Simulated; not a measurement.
# Pt5Dy, PBEsol: a self-consistent calculation at fixed positions

Program: an electronic-structure code (development build), plane waves with its own PAW datasets. The cell is a known structure type with other elements put in, at an estimated volume. It was generated, and needn't be a real material.

## Input

Lengths are in Å, energies in eV and positions fractional. Keys for the starting density, mixing and convergence are left out.

```yaml
crystal:
  lattice:
    - [2.61686219, 4.53253697, 0.0]
    - [-2.61686219, 4.53253697, 0.0]
    - [0.0, 0.0, 4.29976037]
  atoms:
    - { symbol: Pt, position: [0.3333, 0.3334, 0.0] }
    - { symbol: Pt, position: [0.6666, 0.6667, 0.0] }
    - { symbol: Pt, position: [0.5, 0.5, 0.5] }
    - { symbol: Pt, position: [0.5, 0.0, 0.5] }
    - { symbol: Pt, position: [0.0, 0.5, 0.5] }
    - { symbol: Dy, position: [0.0, 0.0, 0.0] }
kpoints:
  mp_grid: { grid: [4, 4, 4], shift: [0.0, 0.0, 0.5] }
magnetization:
  spin_polarized: false
scf:
  occupations: { method: fermi_dirac, width: 0.0112 }
  lower_state_search: "off"
hamiltonian:
  pseudopotentials: { kind: paw }
  xc: pbesol
basis:
  ecutwfc: 420
```

## Result

- Free energy: -72414.9793 eV per cell, -12069.1632 eV per atom (its zero depends on the PAW datasets)
- Energy extrapolated to zero smearing: -72414.9554 eV per cell
- Valence electrons: 110
- k-points at the start of the run: 14
- Spin: not polarised

Electrons near each atom are the smooth valence density's integral over a sphere (radii in Å: Pt 1.40, Dy 1.40). The spheres may overlap, only waves up to 11 Å⁻¹ are summed, and the values aren't ionic charges.

| Atom | Electrons |
|---|---|
| Pt 1 | 17.26 |
| Pt 2 | 17.26 |
| Pt 3 | 17.32 |
| Pt 4 | 17.32 |
| Pt 5 | 17.32 |
| Dy 6 | 17.86 |

Long-wave Fourier components of the smooth valence density, as the integral over the cell of the density times exp(-iG·r), in electrons:

| h k l | d, Å | Re | Im |
|---|---|---|---|
| 0 1 0 | 4.532 | -12.6 | 0.00 |
| 1 0 0 | 4.532 | -12.6 | 0.00 |
| 1 1 0 | 4.532 | -12.6 | 0.00 |
| 0 0 1 | 4.300 | 1.71 | 0.00 |
| 0 1 1 | 3.119 | 13.0 | 0.00 |
| 0 1 -1 | 3.119 | 13.0 | 0.00 |
| 1 0 1 | 3.119 | 13.0 | 0.00 |
| 1 0 -1 | 3.119 | 13.0 | 0.00 |
| 1 1 1 | 3.119 | 13.0 | 0.00 |
| 1 1 -1 | 3.119 | 13.0 | 0.00 |
| 1 -1 0 | 2.617 | 20.5 | 0.01 |
| 1 2 0 | 2.617 | 20.5 | -0.01 |
| 2 1 0 | 2.617 | 20.5 | 0.01 |
| 0 2 0 | 2.266 | 25.4 | 0.00 |

This state isn't known to be the ground state. Spin polarisation was switched off, and a magnetic state may lie much lower.
